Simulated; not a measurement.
# Zr2Zn4, a composed functional: a self-consistent calculation at fixed positions

Program: an electronic-structure code (development build), plane waves with its own PAW datasets. The cell matches entry 1540924 of the Crystallography Open Database, at 1.004 times its volume per atom.

## Input

Lengths are in Å, energies in eV and positions fractional. Keys for the starting density, mixing and convergence are left out.

```yaml
crystal:
  lattice:
    - [0.0, 3.703454, 3.703454]
    - [3.703454, 0.0, 3.703454]
    - [3.703454, 3.703454, 0.0]
  atoms:
    - { symbol: Zr, position: [0.0, 0.0, 0.0] }
    - { symbol: Zr, position: [0.25, 0.25, 0.25] }
    - { symbol: Zn, position: [0.625, 0.625, 0.625] }
    - { symbol: Zn, position: [0.125, 0.625, 0.625] }
    - { symbol: Zn, position: [0.625, 0.625, 0.125] }
    - { symbol: Zn, position: [0.625, 0.125, 0.625] }
kpoints:
  mp_grid: { grid: [3, 3, 3], shift: [0, 0, 0] }
magnetization:
  spin_polarized: false
scf:
  occupations: { method: fermi_dirac, width: 0.0645 }
hamiltonian:
  pseudopotentials: { kind: paw }
  xc:
    exchange: hjs_pbesol
    correlation: pbesol
    exx: { coeff: 0.19, omega: 0.213 }
basis:
  ecutwfc: 420
```

## Result

The hybrid ran on the mesh above. Its free energy and density were then corrected to a 4×4×4 mesh, by adding the change that a PBEsol run showed between the two meshes.

- Free energy: -21442.0646 eV per cell, -3573.6774 eV per atom (its zero depends on the PAW datasets)
- Valence electrons: 72
- k-points at the start of the run: 4
- Spin: not polarised

Electrons near each atom are the smooth valence density's integral over a sphere (radii in Å: Zr 1.40, Zn 1.40). The spheres may overlap, only waves up to 11 Å⁻¹ are summed, and the values aren't ionic charges.

| Atom | Electrons |
|---|---|
| Zr 1 | 9.96 |
| Zr 2 | 9.96 |
| Zn 3 | 11.46 |
| Zn 4 | 11.46 |
| Zn 5 | 11.46 |
| Zn 6 | 11.46 |

Long-wave Fourier components of the smooth valence density, as its integral over the cell times exp(-iG·r), in electrons:

| h k l | d, Å | Re | Im |
|---|---|---|---|
| 0 0 1 | 4.276 | -5.84 | 5.84 |
| 0 1 0 | 4.276 | -5.84 | 5.84 |
| 1 0 0 | 4.276 | -5.84 | 5.84 |
| 1 1 1 | 4.276 | -5.84 | -5.84 |
| 0 1 -1 | 2.619 | 9.69 | 0.00 |
| 1 0 -1 | 2.619 | 9.69 | 0.00 |
| 1 1 2 | 2.619 | 9.69 | 0.00 |
| 1 2 1 | 2.619 | 9.69 | 0.00 |
| 1 -1 0 | 2.619 | 9.69 | 0.00 |
| 2 1 1 | 2.619 | 9.69 | 0.00 |
| 0 1 2 | 2.233 | 13.7 | 13.7 |
| 0 2 1 | 2.233 | 13.7 | 13.7 |
| 1 0 2 | 2.233 | 13.7 | 13.7 |
| 1 1 -1 | 2.233 | 13.7 | -13.7 |

This state isn't known to be the ground state.
